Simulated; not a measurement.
# ZnCl, r2SCAN: a self-consistent calculation at fixed positions

Program: an electronic-structure code (development build), plane waves with its own PAW datasets. The cell is a known structure type with other elements put in, at an estimated volume, with no exact symmetry. It was generated, and needn't be a real material.

## Input

Lengths are in Å, energies in eV and positions fractional. Keys for the starting density, mixing and convergence are left out.

```yaml
crystal:
  lattice:
    - [3.52453217, 0.02738274, -0.01760577]
    - [0.02738274, 3.53818442, -0.02155328]
    - [-0.01760577, -0.02155328, 3.53317756]
  atoms:
    - { symbol: Zn, position: [0.483876, 0.520158, 0.482296] }
    - { symbol: Cl, position: [0.014496, 0.01113, 0.99688] }
kpoints:
  mp_grid: { grid: [5, 5, 5], shift: [0.0, 0.5, 0.5] }
magnetization:
  spin_polarized: false
scf:
  occupations: { method: fermi_dirac, width: 0.0116 }
  lower_state_search: "off"
hamiltonian:
  pseudopotentials: { kind: paw }
  xc: r2scan
basis:
  ecutwfc: 500
```

## Result

- Free energy: -4409.4098 eV per cell, -2204.7049 eV per atom (its zero depends on the PAW datasets)
- Energy extrapolated to zero smearing: -4409.4091 eV per cell
- Valence electrons: 19
- k-points at the start of the run: 63
- Spin: not polarised

Electrons near each atom are the smooth valence density's integral over a sphere (radii in Å: Zn 1.40, Cl 1.28). The spheres may overlap, only waves up to 11 Å⁻¹ are summed, and the values aren't ionic charges.

| Atom | Electrons |
|---|---|
| Zn 1 | 10.70 |
| Cl 2 | 6.14 |

Long-wave Fourier components of the smooth valence density, as its integral over the cell times exp(-iG·r), in electrons:

| h k l | d, Å | Re | Im |
|---|---|---|---|
| 0 1 0 | 3.538 | -4.73 | 0.84 |
| 0 0 1 | 3.533 | -4.74 | -0.92 |
| 1 0 0 | 3.524 | -4.77 | -1.30 |
| 1 1 0 | 2.516 | 10.1 | -0.61 |
| 0 1 -1 | 2.515 | 9.94 | -2.01 |
| 1 0 -1 | 2.507 | 10.1 | -0.36 |
| 0 1 1 | 2.485 | 10.0 | -0.24 |
| 1 0 1 | 2.483 | 9.85 | 1.40 |
| 1 -1 0 | 2.478 | 9.81 | 1.64 |
| 1 1 -1 | 2.065 | -5.12 | 0.64 |
| 1 1 1 | 2.034 | -5.14 | -0.76 |
| 1 -1 1 | 2.030 | -4.78 | -2.18 |
| 1 -1 -1 | 2.027 | -5.10 | -0.82 |
| 0 2 0 | 1.769 | 6.42 | -1.57 |

This state isn't known to be the ground state.
